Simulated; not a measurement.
# V2O2, PBE +U: a self-consistent calculation at fixed positions

Program: an electronic-structure code (development build), plane waves with its own PAW datasets. The cell is a known structure type with other elements put in, at an estimated volume. It was generated, and needn't be a real material.

## Input

Lengths are in Å, energies in eV and positions fractional. Keys for the starting density, mixing and convergence are left out.

```yaml
crystal:
  lattice:
    - [4.3392149, 2.16960745, 2.16960745]
    - [2.16960745, 4.3392149, 2.16960745]
    - [2.16960745, 2.16960745, 4.3392149]
  atoms:
    - { symbol: V, position: [0.0, 0.0, 0.0], spin: 3.0 }
    - { symbol: V, position: [0.5, 0.5, 0.5], spin: -3.0 }
    - { symbol: O, position: [0.25, 0.25, 0.25] }
    - { symbol: O, position: [0.75, 0.75, 0.75] }
kpoints:
  mp_grid: { grid: [7, 7, 7], shift: [0.0, 0.0, 0.0] }
magnetization:
  spin_polarized: true
scf:
  occupations: { method: fermi_dirac, width: 0.0192 }
hamiltonian:
  pseudopotentials: { kind: paw }
  xc: pbe
  hubbard:
    projectors: all-electron-ortho-atomic
    sites: [{ species: V, l: d, u_eff: 6.34 }]
basis:
  ecutwfc: 420
```

## Result

- Free energy: -6956.5518 eV per cell, -1739.1379 eV per atom (its zero depends on the PAW datasets)
- Energy extrapolated to zero smearing: -6956.5518 eV per cell
- Valence electrons: 38
- k-points at the start of the run: 44
- Spin: collinear
- Total spin moment of the cell: about 0.0 μB

Electrons near each atom are the smooth valence density's integral over a sphere (radii in Å: V 1.40, O 0.95). The spheres may overlap, only waves up to 11 Å⁻¹ are summed, and the values aren't ionic charges. The spin moments are the program's own, from other spheres that don't overlap.

| Atom | Electrons | Spin moment, μB |
|---|---|---|
| V 1 | 12.29 | 2.30 |
| V 2 | 12.29 | -2.30 |
| O 3 | 5.80 | 0.00 |
| O 4 | 5.80 | 0.00 |

Long-wave Fourier components of the smooth valence density, as its integral over the cell times exp(-iG·r), in electrons:

| h k l | d, Å | Re | Im |
|---|---|---|---|
| 1 0 1 | 2.505 | 6.72 | 0.00 |
| 1 1 0 | 2.505 | 6.72 | 0.00 |
| 0 1 1 | 2.505 | 6.72 | 0.00 |
| 2 2 2 | 2.505 | 6.73 | 0.00 |
| 1 1 2 | 2.170 | 19.5 | 0.00 |
| 2 1 1 | 2.170 | 19.5 | 0.00 |
| 1 2 1 | 2.170 | 19.5 | 0.00 |
| 0 1 -1 | 1.534 | 11.8 | 0.00 |
| 1 0 -1 | 1.534 | 11.8 | 0.00 |
| 1 -1 0 | 1.534 | 11.8 | 0.00 |
| 3 2 3 | 1.534 | 11.8 | 0.00 |
| 3 3 2 | 1.534 | 11.8 | 0.00 |
| 2 3 3 | 1.534 | 11.8 | 0.00 |
| 3 2 1 | 1.308 | 3.12 | 0.00 |

This state isn't known to be the ground state.
